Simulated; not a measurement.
# S4Rb4Mn2, a composed functional: a self-consistent calculation at fixed positions

Program: an electronic-structure code (development build), plane waves with its own PAW datasets. The cell is strained, with displaced atoms. It was generated, and needn't be a real material.

## Input

Lengths are in Å, energies in eV and positions fractional. Keys for the starting density, mixing and convergence are left out.

```yaml
crystal:
  lattice:
    - [0.07708, 0.018495, 6.222503]
    - [7.041831, 0.012112, 0.08717]
    - [3.493553, 6.64542, -3.048363]
  atoms:
    - { symbol: S, position: [0.903415, 0.284548, 0.803271] }
    - { symbol: S, position: [0.098393, 0.709255, 0.19961] }
    - { symbol: S, position: [0.586399, 0.094537, 0.192299] }
    - { symbol: S, position: [0.398725, 0.914415, 0.801492] }
    - { symbol: Rb, position: [0.144288, 0.195752, 0.292996] }
    - { symbol: Rb, position: [0.850872, 0.799966, 0.695909] }
    - { symbol: Rb, position: [0.349316, 0.504004, 0.692099] }
    - { symbol: Rb, position: [0.651743, 0.507246, 0.294264] }
    - { symbol: Mn, position: [0.251183, 1.5e-05, 0.001762] }
    - { symbol: Mn, position: [0.749101, 0.003882, 0.998293] }
kpoints:
  mp_grid: { grid: [3, 3, 3], shift: [0.5, 0.0, 0.5] }
magnetization:
  spin_polarized: false
scf:
  occupations: { method: fermi_dirac }
  lower_state_search: "off"
hamiltonian:
  pseudopotentials: { kind: paw }
  xc: { exchange: slater, correlation: pbe }
basis:
  ecutwfc: 420
```

## Result

- Free energy: -23559.5644 eV per cell, -2355.9564 eV per atom (its zero depends on the PAW datasets)
- Energy extrapolated to zero smearing: -23559.3639 eV per cell
- Valence electrons: 90
- k-points at the start of the run: 14
- Spin: not polarised

Electrons near each atom are the smooth valence density's integral over a sphere (radii in Å: S 1.32, Rb 1.40, Mn 1.40). The spheres may overlap, only waves up to 11 Å⁻¹ are summed, and the values aren't ionic charges.

| Atom | Electrons |
|---|---|
| S 1 | 5.21 |
| S 2 | 5.19 |
| S 3 | 5.21 |
| S 4 | 5.19 |
| Rb 5 | 7.45 |
| Rb 6 | 7.44 |
| Rb 7 | 7.45 |
| Rb 8 | 7.45 |
| Mn 9 | 14.36 |
| Mn 10 | 14.31 |

Long-wave Fourier components of the smooth valence density, as its integral over the cell times exp(-iG·r), in electrons:

| h k l | d, Å | Re | Im |
|---|---|---|---|
| 0 0 1 | 6.649 | 25.3 | -0.33 |
| 0 1 1 | 6.230 | 23.8 | -0.88 |
| 0 1 0 | 6.213 | 23.6 | -0.05 |
| 1 0 0 | 5.647 | 0.02 | -0.28 |
| 1 0 -1 | 5.622 | 0.02 | 0.05 |
| 1 1 0 | 4.720 | -0.01 | -0.50 |
| 1 -1 -1 | 4.606 | -0.03 | -0.06 |
| 1 1 1 | 3.861 | -4.45 | -0.23 |
| 1 1 -1 | 3.837 | 4.17 | -0.72 |
| 1 -1 0 | 3.790 | 3.28 | -0.19 |
| 1 -1 -2 | 3.782 | -3.71 | 1.13 |
| 0 1 2 | 3.756 | 32.8 | 0.29 |
| 0 1 -1 | 3.745 | 33.2 | -1.18 |
| 1 0 1 | 3.620 | -0.53 | 0.04 |

This state isn't known to be the ground state.
